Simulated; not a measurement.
# RhMn3N, r2SCAN: a self-consistent calculation at fixed positions

Program: an electronic-structure code (development build), plane waves with its own PAW datasets. The cell is a known structure type with other elements put in, then strained and with its atoms displaced. It was generated, and needn't be a real material.

## Input

Lengths are in Å, energies in eV and positions fractional. Keys for the starting density, mixing and convergence are left out.

```yaml
crystal:
  lattice:
    - [3.825585, -0.01449, 0.065765]
    - [-0.01449, 3.807444, -0.042112]
    - [0.065765, -0.042112, 3.924889]
  atoms:
    - { symbol: Rh, position: [0.998152, 0.00555, 0.992267] }
    - { symbol: Mn, position: [0.975447, 0.491621, 0.501736] }
    - { symbol: Mn, position: [0.514617, 0.001301, 0.493653] }
    - { symbol: Mn, position: [0.520721, 0.510315, 0.007823] }
    - { symbol: "N", position: [0.512283, 0.507998, 0.50005] }
kpoints:
  mp_grid: { grid: [5, 5, 5], shift: [0.0, 0.5, 0.5] }
magnetization:
  spin_polarized: false
scf:
  occupations: { method: fermi_dirac }
  lower_state_search: "off"
hamiltonian:
  pseudopotentials: { kind: paw }
  xc: r2scan
basis:
  ecutwfc: 500
```

## Result

- Free energy: -18510.8982 eV per cell, -3702.1796 eV per atom (its zero depends on the PAW datasets)
- Energy extrapolated to zero smearing: -18510.7794 eV per cell
- Valence electrons: 67
- k-points at the start of the run: 63
- Spin: not polarised

Electrons near each atom are the smooth valence density's integral over a sphere (radii in Å: Rh 1.40, Mn 1.40, N 1.02). The spheres may overlap, only waves up to 11 Å⁻¹ are summed, and the values aren't ionic charges.

| Atom | Electrons |
|---|---|
| Rh 1 | 16.30 |
| Mn 2 | 15.28 |
| Mn 3 | 15.20 |
| Mn 4 | 15.03 |
| N 5 | 5.30 |

Long-wave Fourier components of the smooth valence density, as the integral over the cell of the density times exp(-iG·r), in electrons:

| h k l | d, Å | Re | Im |
|---|---|---|---|
| 0 0 1 | 3.922 | -2.97 | -0.32 |
| 1 0 0 | 3.824 | -2.92 | 4.92 |
| 0 1 0 | 3.807 | -2.90 | -0.20 |
| 1 0 1 | 2.786 | 3.41 | 0.18 |
| 0 1 -1 | 2.762 | 3.09 | 0.27 |
| 1 -1 0 | 2.707 | 3.08 | -0.46 |
| 0 1 1 | 2.703 | 3.08 | 1.19 |
| 1 0 -1 | 2.693 | 3.08 | -2.71 |
| 1 1 0 | 2.688 | 3.04 | -3.55 |
| 1 -1 1 | 2.270 | 30.5 | 0.27 |
| 1 1 1 | 2.226 | 29.6 | -0.35 |
| 1 1 -1 | 2.209 | 29.4 | -0.77 |
| 1 -1 -1 | 2.188 | 29.4 | -0.15 |
| 0 0 2 | 1.961 | 30.3 | 0.31 |

This state isn't known to be the ground state. Spin polarisation was switched off, and a magnetic state may lie much lower.
